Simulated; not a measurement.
# FeCrF6, PBE +U: a self-consistent calculation at fixed positions

Program: an electronic-structure code (development build), plane waves with its own PAW datasets. The cell is a known structure type with other elements put in, then strained and with its atoms displaced. It was generated, and needn't be a real material.

## Input

Lengths are in Å, energies in eV and positions fractional. Keys for the starting density, mixing and convergence are left out.

```yaml
crystal:
  lattice:
    - [2.501799, 4.287047, -0.03536]
    - [-2.482486, 4.275897, 0.023812]
    - [-0.060449, -2.860401, 4.572572]
  atoms:
    - { symbol: Fe, position: [0.575348, 0.488409, 0.503991], spin: 4.0 }
    - { symbol: Cr, position: [0.978299, 0.007424, 0.974758], spin: -3.0 }
    - { symbol: F, position: [0.253369, 0.650494, 0.788698], spin: 0.0 }
    - { symbol: F, position: [0.927537, 0.266628, 0.79379], spin: 0.0 }
    - { symbol: F, position: [0.604917, 0.976776, 0.781083], spin: 0.0 }
    - { symbol: F, position: [0.796184, 0.382066, 0.225713], spin: 0.0 }
    - { symbol: F, position: [0.060084, 0.786548, 0.239842], spin: 0.0 }
    - { symbol: F, position: [0.368293, 0.044103, 0.189739], spin: 0.0 }
kpoints:
  mp_grid: { grid: [5, 5, 4], shift: [0.0, 0.5, 0.0] }
magnetization:
  spin_polarized: true
scf:
  occupations: { method: fermi_dirac, width: 0.0118 }
hamiltonian:
  pseudopotentials: { kind: paw }
  xc: pbe
  hubbard:
    projectors: all-electron-ortho-atomic
    sites:
      - { species: Cr, l: d, u_eff: 3.67 }
      - { species: Fe, l: d, u_eff: 4.45 }
basis:
  ecutwfc: 420
```

## Result

- Free energy: -12705.0501 eV per cell, -1588.1313 eV per atom (its zero depends on the PAW datasets)
- Energy extrapolated to zero smearing: -12705.0501 eV per cell
- Valence electrons: 72
- k-points at the start of the run: 51
- Spin: collinear
- Total spin moment of the cell: about 2.0 μB

Electrons near each atom are the smooth valence density's integral over a sphere (radii in Å: Fe 1.40, Cr 1.40, F 0.96). The spheres may overlap, only waves up to 11 Å⁻¹ are summed, and the values aren't ionic charges. The spin moments are the program's own, from other spheres that don't overlap.

| Atom | Electrons | Spin moment, μB |
|---|---|---|
| Fe 1 | 14.98 | 3.38 |
| Cr 2 | 15.62 | -1.51 |
| F 3 | 6.72 | 0.01 |
| F 4 | 6.79 | 0.01 |
| F 5 | 6.78 | 0.01 |
| F 6 | 6.76 | 0.03 |
| F 7 | 6.68 | 0.01 |
| F 8 | 6.73 | 0.02 |

Long-wave Fourier components of the smooth valence density, as its integral over the cell times exp(-iG·r), in electrons:

| h k l | d, Å | Re | Im |
|---|---|---|---|
| 0 0 1 | 4.568 | 5.94 | 1.97 |
| 0 1 0 | 4.124 | 2.50 | -1.48 |
| 1 0 0 | 4.091 | 3.10 | 6.62 |
| 1 1 -1 | 4.090 | 2.37 | 1.65 |
| 1 0 -1 | 3.688 | 21.7 | -3.37 |
| 1 1 0 | 3.627 | 23.9 | -6.72 |
| 0 1 -1 | 3.610 | 23.1 | -1.35 |
| 0 1 1 | 2.704 | 20.9 | 0.03 |
| 1 1 -2 | 2.678 | 17.6 | -7.30 |
| 1 0 1 | 2.655 | 16.1 | -6.00 |
| 1 -1 0 | 2.492 | -0.41 | -4.93 |
| 2 1 -1 | 2.482 | -1.57 | -5.87 |
| 1 2 -1 | 2.472 | 9.57 | -2.12 |
| 1 0 -2 | 2.337 | -3.40 | 0.29 |

This state isn't known to be the ground state.
